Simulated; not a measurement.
# Ba4Hg2, PBE: a self-consistent calculation at fixed positions

Program: an electronic-structure code (development build), plane waves with its own PAW datasets. The cell is disordered. It was generated, and needn't be a real material.

## Input

Lengths are in Å, energies in eV and positions fractional. Keys for the starting density, mixing and convergence are left out.

```yaml
crystal:
  lattice:
    - [7.023834, 0.965416, -0.423017]
    - [0.283241, 6.691386, 0.052345]
    - [0.127735, -0.63937, 6.208862]
  atoms:
    - { symbol: Ba, position: [0.099513, 0.917745, 0.756242] }
    - { symbol: Ba, position: [0.733288, 0.351738, 0.04885] }
    - { symbol: Ba, position: [0.631762, 0.716988, 0.582268] }
    - { symbol: Ba, position: [0.344365, 0.263982, 0.43306] }
    - { symbol: Hg, position: [0.24124, 0.775917, 0.245695] }
    - { symbol: Hg, position: [0.183627, 0.431645, 0.939511] }
kpoints:
  mp_grid: { grid: [3, 3, 3], shift: [0.5, 0.5, 0.5] }
magnetization:
  spin_polarized: false
scf:
  occupations: { method: fermi_dirac }
  lower_state_search: "off"
hamiltonian:
  pseudopotentials: { kind: paw }
  xc: pbe
basis:
  ecutwfc: 420
```

## Result

- Free energy: -51425.7658 eV per cell, -8570.9610 eV per atom (its zero depends on the PAW datasets)
- Energy extrapolated to zero smearing: -51425.6520 eV per cell
- Valence electrons: 80
- k-points at the start of the run: 14
- Spin: not polarised

Electrons near each atom are the smooth valence density's integral over a sphere (radii in Å: Ba 1.40, Hg 1.40). The spheres may overlap, only waves up to 11 Å⁻¹ are summed, and the values aren't ionic charges.

| Atom | Electrons |
|---|---|
| Ba 1 | 7.38 |
| Ba 2 | 7.34 |
| Ba 3 | 7.37 |
| Ba 4 | 7.36 |
| Hg 5 | 18.58 |
| Hg 6 | 18.58 |

Long-wave Fourier components of the smooth valence density, as its integral over the cell times exp(-iG·r), in electrons:

| h k l | d, Å | Re | Im |
|---|---|---|---|
| 1 0 0 | 6.985 | 4.25 | -32.5 |
| 0 1 0 | 6.567 | -13.6 | 7.76 |
| 0 0 1 | 6.211 | 11.1 | -5.37 |
| 1 1 0 | 5.261 | 7.48 | 4.14 |
| 1 0 -1 | 4.730 | 22.1 | -14.1 |
| 0 1 -1 | 4.719 | -24.3 | -7.71 |
| 1 0 1 | 4.559 | 2.52 | -2.20 |
| 1 -1 0 | 4.418 | -7.35 | 3.63 |
| 0 1 1 | 4.331 | -5.69 | -11.9 |
| 1 1 -1 | 4.221 | 2.87 | 23.3 |
| 1 1 1 | 3.836 | -2.29 | -7.80 |
| 1 -1 1 | 3.660 | -17.7 | 27.4 |
| 1 -1 -1 | 3.543 | -2.70 | -6.80 |
| 2 0 0 | 3.493 | -28.1 | -17.0 |

This state isn't known to be the ground state.
